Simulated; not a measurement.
# SiLiGa, PBE: a self-consistent calculation at fixed positions

Program: an electronic-structure code (development build), plane waves with its own PAW datasets. The cell matches entry 1522611 of the Crystallography Open Database, at 0.974 times its volume per atom.

## Input

Lengths are in Å, energies in eV and positions fractional. Keys for the starting density, mixing and convergence are left out.

```yaml
crystal:
  lattice:
    - [0.0, 3.018921, 3.018921]
    - [3.018921, 0.0, 3.018921]
    - [3.018921, 3.018921, 0.0]
  atoms:
    - { symbol: Si, position: [0.5, 0.5, 0.5] }
    - { symbol: Li, position: [0.0, 0.0, 0.0] }
    - { symbol: Ga, position: [0.25, 0.25, 0.25] }
kpoints:
  mp_grid: { grid: [5, 5, 5], shift: [0.0, 0.0, 0.0] }
magnetization:
  spin_polarized: false
scf:
  occupations: { method: fermi_dirac }
  lower_state_search: "off"
hamiltonian:
  pseudopotentials: { kind: paw }
  xc: pbe
basis:
  ecutwfc: 420
```

## Result

- Free energy: -4623.8837 eV per cell, -1541.2946 eV per atom (its zero depends on the PAW datasets)
- Energy extrapolated to zero smearing: -4623.8778 eV per cell
- Valence electrons: 20
- k-points at the start of the run: 10
- Spin: not polarised

Electrons near each atom are the smooth valence density's integral over a sphere (radii in Å: Si 1.40, Li 1.40, Ga 1.40). The spheres may overlap, only waves up to 11 Å⁻¹ are summed, and the values aren't ionic charges.

| Atom | Electrons |
|---|---|
| Si 1 | 3.20 |
| Li 2 | 2.77 |
| Ga 3 | 12.14 |

Long-wave Fourier components of the smooth valence density, as its integral over the cell times exp(-iG·r), in electrons:

| h k l | d, Å | Re | Im |
|---|---|---|---|
| 0 1 0 | 3.486 | 0.43 | -9.81 |
| 1 0 0 | 3.486 | 0.43 | -9.81 |
| 0 0 1 | 3.486 | 0.43 | -9.81 |
| 1 1 1 | 3.486 | 0.43 | 9.81 |
| 0 1 1 | 3.019 | -6.22 | 0.00 |
| 1 0 1 | 3.019 | -6.22 | 0.00 |
| 1 1 0 | 3.019 | -6.22 | 0.00 |
| 1 -1 0 | 2.135 | 8.89 | 0.00 |
| 0 1 -1 | 2.135 | 8.89 | 0.00 |
| 1 0 -1 | 2.135 | 8.89 | 0.00 |
| 1 2 1 | 2.135 | 8.89 | 0.00 |
| 2 1 1 | 2.135 | 8.89 | 0.00 |
| 1 1 2 | 2.135 | 8.89 | 0.00 |
| 0 2 1 | 1.821 | 1.55 | 6.33 |

This state isn't known to be the ground state.
